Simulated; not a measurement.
# Se4YClHg2, a composed functional: a self-consistent calculation at fixed positions

Program: an electronic-structure code (development build), plane waves with its own PAW datasets. The cell is a known structure type with other elements put in, then strained and with its atoms displaced. It was generated, and needn't be a real material.

## Input

Lengths are in Å, energies in eV and positions fractional. Keys for the starting density, mixing and convergence are left out.

```yaml
crystal:
  lattice:
    - [4.353308, -0.023245, 0.009619]
    - [-0.023245, 4.371288, 0.009515]
    - [0.022203, 0.021964, 9.854738]
  atoms:
    - { symbol: Se, position: [0.499378, 0.001705, 0.845608] }
    - { symbol: Se, position: [0.000905, 0.512545, 0.849993] }
    - { symbol: Se, position: [0.499338, 0.004525, 0.160165] }
    - { symbol: Se, position: [0.003427, 0.484183, 0.155788] }
    - { symbol: "Y", position: [0.002427, 0.991044, 0.004892] }
    - { symbol: Cl, position: [0.995973, 0.00472, 0.503605] }
    - { symbol: Hg, position: [0.506032, 0.490541, 0.719496] }
    - { symbol: Hg, position: [0.50513, 0.501037, 0.278865] }
kpoints:
  mp_grid: { grid: [4, 4, 2], shift: [0.5, 0.0, 0.0] }
magnetization:
  spin_polarized: false
scf:
  occupations: { method: fermi_dirac }
  lower_state_search: "off"
hamiltonian:
  pseudopotentials: { kind: paw }
  xc: { exchange: { slater: 0.37, b88: 0.63 }, correlation: pbesol }
basis:
  ecutwfc: 420
```

## Result

- Free energy: -54048.0409 eV per cell, -6756.0051 eV per atom (its zero depends on the PAW datasets)
- Energy extrapolated to zero smearing: -54047.9893 eV per cell
- Valence electrons: 122
- k-points at the start of the run: 16
- Spin: not polarised

Electrons near each atom are the smooth valence density's integral over a sphere (radii in Å: Se 1.40, Y 1.40, Cl 1.28, Hg 1.40). The spheres may overlap, only waves up to 11 Å⁻¹ are summed, and the values aren't ionic charges.

| Atom | Electrons |
|---|---|
| Se 1 | 15.26 |
| Se 2 | 15.26 |
| Se 3 | 15.32 |
| Se 4 | 15.32 |
| Y 5 | 9.42 |
| Cl 6 | 6.05 |
| Hg 7 | 18.74 |
| Hg 8 | 18.79 |

Long-wave Fourier components of the smooth valence density, as its integral over the cell times exp(-iG·r), in electrons:

| h k l | d, Å | Re | Im |
|---|---|---|---|
| 0 0 1 | 9.855 | 30.8 | -0.82 |
| 0 0 2 | 4.927 | -37.1 | -0.34 |
| 0 1 0 | 4.371 | -18.4 | -1.34 |
| 1 0 0 | 4.353 | -18.5 | 0.65 |
| 0 1 1 | 4.002 | 6.09 | 0.25 |
| 0 1 -1 | 3.989 | 8.17 | 0.37 |
| 1 0 1 | 3.989 | 7.98 | -0.77 |
| 1 0 -1 | 3.975 | 8.48 | -0.58 |
| 0 0 3 | 3.285 | -28.8 | 2.38 |
| 0 1 2 | 3.277 | 31.0 | 0.93 |
| 1 0 2 | 3.270 | 35.6 | -1.04 |
| 0 1 -2 | 3.263 | 35.7 | 1.46 |
| 1 0 -2 | 3.255 | 35.7 | -0.38 |
| 1 -1 0 | 3.101 | -9.80 | -1.77 |

This state isn't known to be the ground state.
